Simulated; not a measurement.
# ReO3Ba, LDA +U with spin-orbit coupling: a self-consistent calculation at fixed positions

Program: an electronic-structure code (development build), plane waves with its own PAW datasets. The cell is a known structure type with other elements put in, at an estimated volume, with no exact symmetry. It was generated, and needn't be a real material.

## Input

Lengths are in Å, energies in eV and positions fractional. Keys for the starting density, mixing and convergence are left out.

```yaml
crystal:
  lattice:
    - [4.0190079, 0.0, 0.0]
    - [0.0, 4.0190079, 0.0]
    - [0.0, 0.0, 4.0190079]
  atoms:
    - { symbol: Re, position: [0.975834724, 0.024818208, 0.007005537] }
    - { symbol: O, position: [0.507168229, 0.02194853, 0.997180174] }
    - { symbol: O, position: [0.014355029, 0.502364554, 0.014770742] }
    - { symbol: O, position: [0.00021469, 0.000813809, 0.503060514] }
    - { symbol: Ba, position: [0.520912274, 0.493026723, 0.506798613] }
kpoints:
  mp_grid: { grid: [5, 5, 5], shift: [0.5, 0.5, 0.5] }
magnetization:
  noncollinear: true
  spin_orbit: true
scf:
  occupations: { method: fermi_dirac, width: 0.0328 }
hamiltonian:
  pseudopotentials: { kind: paw_fr }
  xc: lda
  hubbard:
    projectors: all-electron-ortho-atomic
    sites: [{ species: Re, l: d, u_eff: 3.24 }]
basis:
  ecutwfc: 420
```

## Result

- Free energy: -18082.9721 eV per cell, -3616.5944 eV per atom (its zero depends on the PAW datasets)
- Energy extrapolated to zero smearing: -18082.9669 eV per cell
- Valence electrons: 43
- k-points at the start of the run: 63
- Spin: spinor wavefunctions, with every site's spin moment under 0.01 μB

Electrons near each atom are the smooth valence density's integral over a sphere (radii in Å: Re 1.40, O 0.95, Ba 1.40). The spheres may overlap, only waves up to 11 Å⁻¹ are summed, and the values aren't ionic charges.

| Atom | Electrons |
|---|---|
| Re 1 | 14.31 |
| O 2 | 5.76 |
| O 3 | 5.74 |
| O 4 | 5.73 |
| Ba 5 | 7.44 |

Eigenvalues of the Hubbard occupation matrices (spin and orbital together):

- Re 1 5d: 0.34 0.34 0.34 0.34 0.35 0.35 0.79 0.79 0.83 0.83

Long-wave Fourier components of the smooth valence density, as its integral over the cell times exp(-iG·r), in electrons:

| h k l | d, Å | Re | Im |
|---|---|---|---|
| 0 0 1 | 4.019 | 10.1 | -0.52 |
| 0 1 0 | 4.019 | 10.0 | -2.50 |
| 1 0 0 | 4.019 | 10.1 | 2.03 |
| 0 1 1 | 2.842 | 6.26 | -1.48 |
| 0 1 -1 | 2.842 | 6.32 | -1.67 |
| 1 0 1 | 2.842 | 6.27 | -0.28 |
| 1 0 -1 | 2.842 | 6.27 | 1.44 |
| 1 1 0 | 2.842 | 6.53 | 0.92 |
| 1 -1 0 | 2.842 | 6.04 | 1.74 |
| 1 1 1 | 2.320 | -6.59 | 1.35 |
| 1 1 -1 | 2.320 | -6.65 | 1.05 |
| 1 -1 1 | 2.320 | -6.82 | 2.23 |
| 1 -1 -1 | 2.320 | -7.07 | 1.89 |
| 0 0 2 | 2.010 | 14.5 | -1.05 |

A later search on this cell and these settings reached a state 13 meV per atom lower, so the state above isn't the ground state.
